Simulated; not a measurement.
# Ta2B2, r2SCAN: a self-consistent calculation at fixed positions

Program: an electronic-structure code (development build), plane waves with its own PAW datasets. The cell is strained, with displaced atoms. It was generated, and needn't be a real material.

## Input

Lengths are in Å, energies in eV and positions fractional. Keys for the starting density, mixing and convergence are left out.

```yaml
crystal:
  lattice:
    - [3.353095, -0.020149, 0.07635]
    - [1.703207, -4.47098, 0.026867]
    - [-0.073577, -0.008236, -3.295191]
  atoms:
    - { symbol: Ta, position: [0.144648, 0.749767, 0.735037] }
    - { symbol: Ta, position: [0.871494, 0.27489, 0.247245] }
    - { symbol: B, position: [0.464857, 0.115403, 0.766428] }
    - { symbol: B, position: [0.534117, 0.886857, 0.242894] }
kpoints:
  mp_grid: { grid: [6, 4, 6], shift: [0.0, 0.0, 0.5] }
magnetization:
  spin_polarized: false
scf:
  occupations: { method: gaussian, width: 0.0194 }
  lower_state_search: "off"
hamiltonian:
  pseudopotentials: { kind: paw }
  xc: r2scan
basis:
  ecutwfc: 500
```

## Result

- Free energy: -20204.3846 eV per cell, -5051.0962 eV per atom (its zero depends on the PAW datasets)
- Energy extrapolated to zero smearing: -20204.3846 eV per cell
- Valence electrons: 32
- k-points at the start of the run: 72
- Spin: not polarised

Electrons near each atom are the smooth valence density's integral over a sphere (radii in Å: Ta 1.40, B 1.15). The spheres may overlap, only waves up to 11 Å⁻¹ are summed, and the values aren't ionic charges.

| Atom | Electrons |
|---|---|
| Ta 1 | 11.39 |
| Ta 2 | 11.32 |
| B 3 | 3.11 |
| B 4 | 3.12 |

Long-wave Fourier components of the smooth valence density, as the integral over the cell of the density times exp(-iG·r), in electrons:

| h k l | d, Å | Re | Im |
|---|---|---|---|
| 0 1 0 | 4.461 | 1.73 | 0.10 |
| 0 0 1 | 3.293 | -0.32 | -0.03 |
| 1 1 0 | 3.149 | 7.12 | -1.25 |
| 1 0 0 | 3.124 | 6.14 | -0.48 |
| 0 1 1 | 2.656 | -9.48 | 0.18 |
| 0 1 -1 | 2.642 | 9.65 | -1.53 |
| 1 1 -1 | 2.323 | 6.77 | -1.11 |
| 1 0 -1 | 2.318 | -7.47 | 0.73 |
| 1 2 0 | 2.238 | -6.73 | 1.32 |
| 1 1 1 | 2.231 | -6.99 | 0.48 |
| 0 2 0 | 2.230 | -8.00 | 1.28 |
| 1 0 1 | 2.218 | 6.19 | 0.03 |
| 1 -1 0 | 2.211 | -7.44 | -0.19 |
| 1 2 -1 | 1.873 | 4.56 | -1.02 |

This state isn't known to be the ground state.
